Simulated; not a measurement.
# Tl3AsS3, PBE: a self-consistent calculation at fixed positions

Program: an electronic-structure code (development build), plane waves with its own PAW datasets. The cell is strained, with displaced atoms. It was generated, and needn't be a real material.

## Input

Lengths are in Å, energies in eV and positions fractional. Keys for the starting density, mixing and convergence are left out.

```yaml
crystal:
  lattice:
    - [5.898138, 0.029525, 0.232363]
    - [-1.584478, 5.822534, -0.200528]
    - [-1.416496, -2.329503, 5.215642]
  atoms:
    - { symbol: Tl, position: [0.047309, 0.047897, 0.628697] }
    - { symbol: Tl, position: [0.60649, 0.017968, 0.996583] }
    - { symbol: Tl, position: [0.987511, 0.613253, 0.999473] }
    - { symbol: As, position: [0.436207, 0.462546, 0.451086] }
    - { symbol: S, position: [0.439618, 0.441567, 0.063062] }
    - { symbol: S, position: [0.052004, 0.408515, 0.421716] }
    - { symbol: S, position: [0.396723, 0.035214, 0.39649] }
kpoints:
  mp_grid: { grid: [4, 4, 4], shift: [0.0, 0.5, 0.5] }
magnetization:
  spin_polarized: false
scf:
  occupations: { method: fermi_dirac }
  lower_state_search: "off"
hamiltonian:
  pseudopotentials: { kind: paw }
  xc: pbe
basis:
  ecutwfc: 420
```

## Result

- Free energy: -41896.3673 eV per cell, -5985.1953 eV per atom (its zero depends on the PAW datasets)
- Energy extrapolated to zero smearing: -41896.3669 eV per cell
- Valence electrons: 72
- k-points at the start of the run: 32
- Spin: not polarised

Electrons near each atom are the smooth valence density's integral over a sphere (radii in Å: Tl 1.40, As 1.40, S 1.32). The spheres may overlap, only waves up to 11 Å⁻¹ are summed, and the values aren't ionic charges.

| Atom | Electrons |
|---|---|
| Tl 1 | 11.26 |
| Tl 2 | 11.21 |
| Tl 3 | 11.19 |
| As 4 | 14.15 |
| S 5 | 5.33 |
| S 6 | 5.39 |
| S 7 | 5.28 |

Long-wave Fourier components of the smooth valence density, as its integral over the cell times exp(-iG·r), in electrons:

| h k l | d, Å | Re | Im |
|---|---|---|---|
| 1 0 0 | 5.385 | -3.39 | -6.82 |
| 0 1 0 | 5.279 | -3.86 | -5.64 |
| 0 0 1 | 5.211 | -2.29 | -2.89 |
| 0 1 -1 | 4.891 | 4.48 | 0.11 |
| 1 -1 0 | 4.715 | 5.69 | 0.46 |
| 1 0 -1 | 4.570 | 4.35 | 3.36 |
| 1 -1 1 | 3.668 | -22.0 | 0.01 |
| 1 1 -1 | 3.575 | -22.5 | 6.86 |
| 1 -1 -1 | 3.346 | -21.2 | -6.46 |
| 1 0 1 | 3.249 | 0.77 | 21.0 |
| 1 1 0 | 3.232 | -0.27 | 11.6 |
| 0 1 1 | 3.107 | 3.13 | 17.0 |
| 0 2 -1 | 2.904 | -10.8 | -8.22 |
| 0 1 -2 | 2.870 | -8.92 | 9.48 |

This state isn't known to be the ground state.
